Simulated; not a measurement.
# Ga2H2Sr, PBE0: a self-consistent calculation at fixed positions

Program: an electronic-structure code (development build), plane waves with its own PAW datasets. The cell is strained, with displaced atoms. It was generated, and needn't be a real material.

## Input

Lengths are in Å, energies in eV and positions fractional. Keys for the starting density, mixing and convergence are left out.

```yaml
crystal:
  lattice:
    - [2.163453, 3.767913, -0.070014]
    - [-2.184026, 3.779791, -0.030652]
    - [-0.042103, -0.062165, 4.686018]
  atoms:
    - { symbol: Ga, position: [0.313704, 0.347765, 0.459696] }
    - { symbol: Ga, position: [0.670486, 0.677412, 0.5189] }
    - { symbol: H, position: [0.331715, 0.32757, 0.117873] }
    - { symbol: H, position: [0.666621, 0.65364, 0.884458] }
    - { symbol: Sr, position: [0.997632, 0.002455, 0.015845] }
kpoints:
  mp_grid: { grid: [3, 3, 3], shift: [0, 0, 0] }
magnetization:
  spin_polarized: false
scf:
  occupations: { method: fermi_dirac, width: 0.03 }
hamiltonian:
  pseudopotentials: { kind: paw }
  xc: pbe0
basis:
  ecutwfc: 420
```

## Result

The hybrid ran on the mesh above. Its free energy and density were then corrected to a 5×5×4 mesh, by adding the change that a PBE run showed between the two meshes.

- Free energy: -11147.5648 eV per cell, -2229.5130 eV per atom (its zero depends on the PAW datasets)
- Valence electrons: 38
- k-points at the start of the run: 14
- Spin: not polarised

Electrons near each atom are the smooth valence density's integral over a sphere (radii in Å: Ga 1.40, H 0.66, Sr 1.40). The spheres may overlap, only waves up to 11 Å⁻¹ are summed, and the values aren't ionic charges.

| Atom | Electrons |
|---|---|
| Ga 1 | 12.36 |
| Ga 2 | 12.27 |
| H 3 | 0.70 |
| H 4 | 0.67 |
| Sr 5 | 8.02 |

Long-wave Fourier components of the smooth valence density, as its integral over the cell times exp(-iG·r), in electrons:

| h k l | d, Å | Re | Im |
|---|---|---|---|
| 0 0 1 | 4.684 | -13.5 | -2.16 |
| 0 1 0 | 3.776 | -5.40 | 0.68 |
| 1 1 0 | 3.773 | -6.21 | 0.28 |
| 1 0 0 | 3.757 | -3.88 | -0.36 |
| 1 1 -1 | 2.977 | 10.2 | -0.32 |
| 1 0 -1 | 2.973 | 15.6 | 0.34 |
| 0 1 1 | 2.943 | 9.24 | -0.65 |
| 0 1 -1 | 2.936 | 16.5 | -1.35 |
| 1 1 1 | 2.901 | 17.1 | 0.03 |
| 1 0 1 | 2.890 | 7.64 | 0.18 |
| 0 0 2 | 2.342 | 17.8 | 1.34 |
| 1 2 0 | 2.183 | 18.4 | -1.50 |
| 1 -1 0 | 2.173 | 18.3 | 1.91 |
| 2 1 0 | 2.172 | 18.3 | 0.41 |

This state isn't known to be the ground state.
